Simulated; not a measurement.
# SrVO3, PBE0: a self-consistent calculation at fixed positions

Program: an electronic-structure code (development build), plane waves with its own PAW datasets. The cell is strained, with displaced atoms. It was generated, and needn't be a real material.

## Input

Lengths are in Å, energies in eV and positions fractional. Keys for the starting density, mixing and convergence are left out.

```yaml
crystal:
  lattice:
    - [3.897891, 0.030257, -0.018051]
    - [0.030257, 3.917838, -0.021779]
    - [-0.018051, -0.021779, 3.849244]
  atoms:
    - { symbol: Sr, position: [0.509276, 0.49709, 0.494807] }
    - { symbol: V, position: [0.054381, 0.032277, 0.044885], spin: 2.0 }
    - { symbol: O, position: [0.491064, 0.00417, 0.984284] }
    - { symbol: O, position: [0.947554, 0.488824, 0.030281] }
    - { symbol: O, position: [0.993027, 0.949059, 0.509636] }
kpoints:
  mp_grid: { grid: [5, 5, 5], shift: [0, 0, 0] }
magnetization:
  spin_polarized: true
scf:
  occupations: { method: cold, width: 0.2561 }
hamiltonian:
  pseudopotentials: { kind: paw }
  xc: pbe0
basis:
  ecutwfc: 420
```

## Result

- Free energy: -8165.9209 eV per cell, -1633.1842 eV per atom (its zero depends on the PAW datasets)
- Energy extrapolated to zero smearing: -8165.9209 eV per cell
- Valence electrons: 41
- k-points at the start of the run: 63
- Spin: collinear
- Total spin moment of the cell: about 1.0 μB

Electrons near each atom are the smooth valence density's integral over a sphere (radii in Å: Sr 1.40, V 1.40, O 0.95). The spheres may overlap, only waves up to 11 Å⁻¹ are summed, and the values aren't ionic charges. The spin moments are the program's own, from other spheres that don't overlap.

| Atom | Electrons | Spin moment, μB |
|---|---|---|
| Sr 1 | 8.07 | 0.00 |
| V 2 | 13.57 | 0.71 |
| O 3 | 5.80 | -0.03 |
| O 4 | 5.76 | 0.03 |
| O 5 | 5.77 | 0.01 |

Long-wave Fourier components of the smooth valence density, as its integral over the cell times exp(-iG·r), in electrons:

| h k l | d, Å | Re | Im |
|---|---|---|---|
| 0 1 0 | 3.917 | 8.14 | -0.92 |
| 1 0 0 | 3.897 | 7.91 | -1.26 |
| 0 0 1 | 3.849 | 8.08 | -3.01 |
| 1 1 0 | 2.784 | 6.53 | -4.53 |
| 0 1 -1 | 2.761 | 7.92 | -2.71 |
| 1 0 -1 | 2.751 | 7.00 | 1.01 |
| 1 -1 0 | 2.742 | 7.43 | -4.03 |
| 0 1 1 | 2.730 | 6.66 | -3.65 |
| 1 0 1 | 2.726 | 5.97 | -4.59 |
| 1 1 -1 | 2.272 | -6.59 | -4.76 |
| 1 1 1 | 2.241 | -9.00 | -6.97 |
| 1 -1 1 | 2.235 | -7.42 | -2.23 |
| 1 -1 -1 | 2.232 | -6.71 | 0.50 |
| 0 2 0 | 1.959 | 15.4 | -0.03 |

This state isn't known to be the ground state. A hybrid can settle in a wrong state on a partly filled d or f shell, so these values are doubtful.
